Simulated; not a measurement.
# Tl2F6SrMo, PBE +U: a self-consistent calculation at fixed positions

Program: an electronic-structure code (development build), plane waves with its own PAW datasets. The cell is a slab in vacuum. It was generated, and needn't be a real material.

## Input

Lengths are in Å, energies in eV and positions fractional. Keys for the starting density, mixing and convergence are left out.

```yaml
crystal:
  lattice:
    - [6.247354, 0.0, 0.0]
    - [3.323785, 5.338642, 0.0]
    - [0.0, 0.0, 17.380921]
  atoms:
    - { symbol: Tl, position: [0.294362, 0.299776, 0.038952] }
    - { symbol: Tl, position: [0.94318, 0.983328, 0.201144] }
    - { symbol: F, position: [0.474294, 0.463355, 0.2127] }
    - { symbol: F, position: [0.839127, 0.261142, 0.030573] }
    - { symbol: F, position: [0.790767, 0.809849, 0.0328] }
    - { symbol: F, position: [0.463222, 0.004946, 0.197702] }
    - { symbol: F, position: [0.278557, 0.792411, 0.031947] }
    - { symbol: F, position: [0.973172, 0.440704, 0.191128] }
    - { symbol: Sr, position: [0.60601, 0.667988, 0.104446] }
    - { symbol: Mo, position: [0.242453, 0.357954, 0.270156] }
kpoints:
  mp_grid: { grid: [4, 4, 1], shift: [0.0, 0.5, 0.0] }
magnetization:
  spin_polarized: true
  magnetic_field: -4.46
scf:
  occupations: { method: fermi_dirac }
hamiltonian:
  pseudopotentials: { kind: paw }
  xc: pbe
  hubbard:
    projectors: all-electron-ortho-atomic
    sites: [{ species: Mo, l: d, u: 3.09, j: 0.61 }]
basis:
  ecutwfc: 420
```

## Result

- Free energy: -36238.2514 eV per cell, -3623.8251 eV per atom (its zero depends on the PAW datasets)
- Energy extrapolated to zero smearing: -36238.1945 eV per cell
- Valence electrons: 92
- k-points at the start of the run: 8
- Spin: collinear
- Total spin moment of the cell: about -4.1 μB

Electrons near each atom are the smooth valence density's integral over a sphere (radii in Å: Tl 1.40, F 0.96, Sr 1.40, Mo 1.40). The spheres may overlap, only waves up to 11 Å⁻¹ are summed, and the values aren't ionic charges. The spin moments are the program's own, from other spheres that don't overlap.

| Atom | Electrons | Spin moment, μB |
|---|---|---|
| Tl 1 | 11.05 | 0.00 |
| Tl 2 | 11.05 | -0.01 |
| F 3 | 6.67 | -0.04 |
| F 4 | 6.57 | 0.04 |
| F 5 | 6.65 | 0.01 |
| F 6 | 6.67 | -0.05 |
| F 7 | 6.65 | 0.02 |
| F 8 | 6.70 | -0.03 |
| Sr 9 | 8.26 | 0.00 |
| Mo 10 | 12.28 | -2.02 |

Eigenvalues of the Hubbard occupation matrices (spin up; spin down):

- Mo 10 4d: 0.04 0.06 0.06 0.10 0.14; 0.23 0.92 0.98 0.99 0.99

Long-wave Fourier components of the smooth valence density, as its integral over the cell times exp(-iG·r), in electrons:

| h k l | d, Å | Re | Im |
|---|---|---|---|
| 0 0 1 | 17.381 | 49.3 | -58.4 |
| 0 0 2 | 8.691 | -6.64 | -37.7 |
| 0 0 3 | 5.794 | 1.61 | 3.34 |
| 1 1 0 | 5.479 | -9.38 | 4.42 |
| 0 1 0 | 5.339 | -5.72 | -8.71 |
| 1 0 0 | 5.303 | -0.85 | -8.59 |
| 1 1 1 | 5.226 | 3.32 | 3.67 |
| 1 1 -1 | 5.226 | -7.07 | -10.8 |
| 0 1 1 | 5.103 | -8.15 | 6.80 |
| 0 1 -1 | 5.103 | 8.58 | -3.44 |
| 1 0 1 | 5.073 | -9.13 | 2.01 |
| 1 0 -1 | 5.073 | 5.76 | 1.53 |
| 1 1 2 | 4.635 | -2.76 | -7.28 |
| 1 1 -2 | 4.635 | 9.12 | -8.27 |

This state isn't known to be the ground state.
